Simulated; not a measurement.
# Pb6Yb2, PBE: a self-consistent calculation at fixed positions

Program: an electronic-structure code (development build), plane waves with its own PAW datasets. The cell matches entry 1538901 of the Crystallography Open Database, at 1.045 times its volume per atom.

## Input

Lengths are in Å, energies in eV and positions fractional. Keys for the starting density, mixing and convergence are left out.

```yaml
crystal:
  lattice:
    - [9.87904759, 0.0, 0.0]
    - [0.0, 4.93952379, 0.0]
    - [0.0, 0.0, 4.93952379]
  atoms:
    - { symbol: Pb, position: [0.0, 0.5, 0.5], spin: 0.0 }
    - { symbol: Pb, position: [0.5, 0.5, 0.5], spin: 0.0 }
    - { symbol: Pb, position: [0.25, 0.0, 0.5], spin: 0.0 }
    - { symbol: Pb, position: [0.75, 0.0, 0.5], spin: 0.0 }
    - { symbol: Pb, position: [0.25, 0.5, 0.0], spin: 0.0 }
    - { symbol: Pb, position: [0.75, 0.5, 0.0], spin: 0.0 }
    - { symbol: Yb, position: [0.0, 0.0, 0.0], spin: 1.0 }
    - { symbol: Yb, position: [0.5, 0.0, 0.0], spin: 1.0 }
kpoints:
  mp_grid: { grid: [2, 4, 4], shift: [0.0, 0.0, 0.0] }
magnetization:
  spin_polarized: true
scf:
  occupations: { method: fermi_dirac, width: 0.0138 }
hamiltonian:
  pseudopotentials: { kind: paw }
  xc: pbe
basis:
  ecutwfc: 420
```

## Result

- Free energy: -99030.8904 eV per cell, -12378.8613 eV per atom (its zero depends on the PAW datasets)
- Energy extrapolated to zero smearing: -99030.8864 eV per cell
- Valence electrons: 132
- k-points at the start of the run: 12
- Spin: collinear, with every site's spin moment under 0.01 μB

Electrons near each atom are the smooth valence density's integral over a sphere (radii in Å: Pb 1.40, Yb 1.40). The spheres may overlap, only waves up to 11 Å⁻¹ are summed, and the values aren't ionic charges.

| Atom | Electrons |
|---|---|
| Pb 1 | 12.01 |
| Pb 2 | 12.01 |
| Pb 3 | 12.01 |
| Pb 4 | 12.01 |
| Pb 5 | 12.01 |
| Pb 6 | 12.01 |
| Yb 7 | 21.98 |
| Yb 8 | 21.98 |

Long-wave Fourier components of the smooth valence density, as its integral over the cell times exp(-iG·r), in electrons:

| h k l | d, Å | Re | Im |
|---|---|---|---|
| 2 0 0 | 4.939 | 19.0 | 0.00 |
| 0 0 1 | 4.939 | 19.0 | 0.00 |
| 0 1 0 | 4.939 | 19.0 | 0.00 |
| 2 0 1 | 3.493 | 18.3 | 0.00 |
| 2 0 -1 | 3.493 | 18.3 | 0.00 |
| 2 1 0 | 3.493 | 18.3 | 0.00 |
| 2 -1 0 | 3.493 | 18.3 | 0.00 |
| 0 1 1 | 3.493 | 18.3 | 0.00 |
| 0 1 -1 | 3.493 | 18.3 | 0.00 |
| 2 1 1 | 2.852 | 74.2 | 0.00 |
| 2 1 -1 | 2.852 | 74.2 | 0.00 |
| 2 -1 1 | 2.852 | 74.2 | 0.00 |
| 2 -1 -1 | 2.852 | 74.2 | 0.00 |
| 4 0 0 | 2.470 | 64.3 | 0.00 |

This state isn't known to be the ground state.
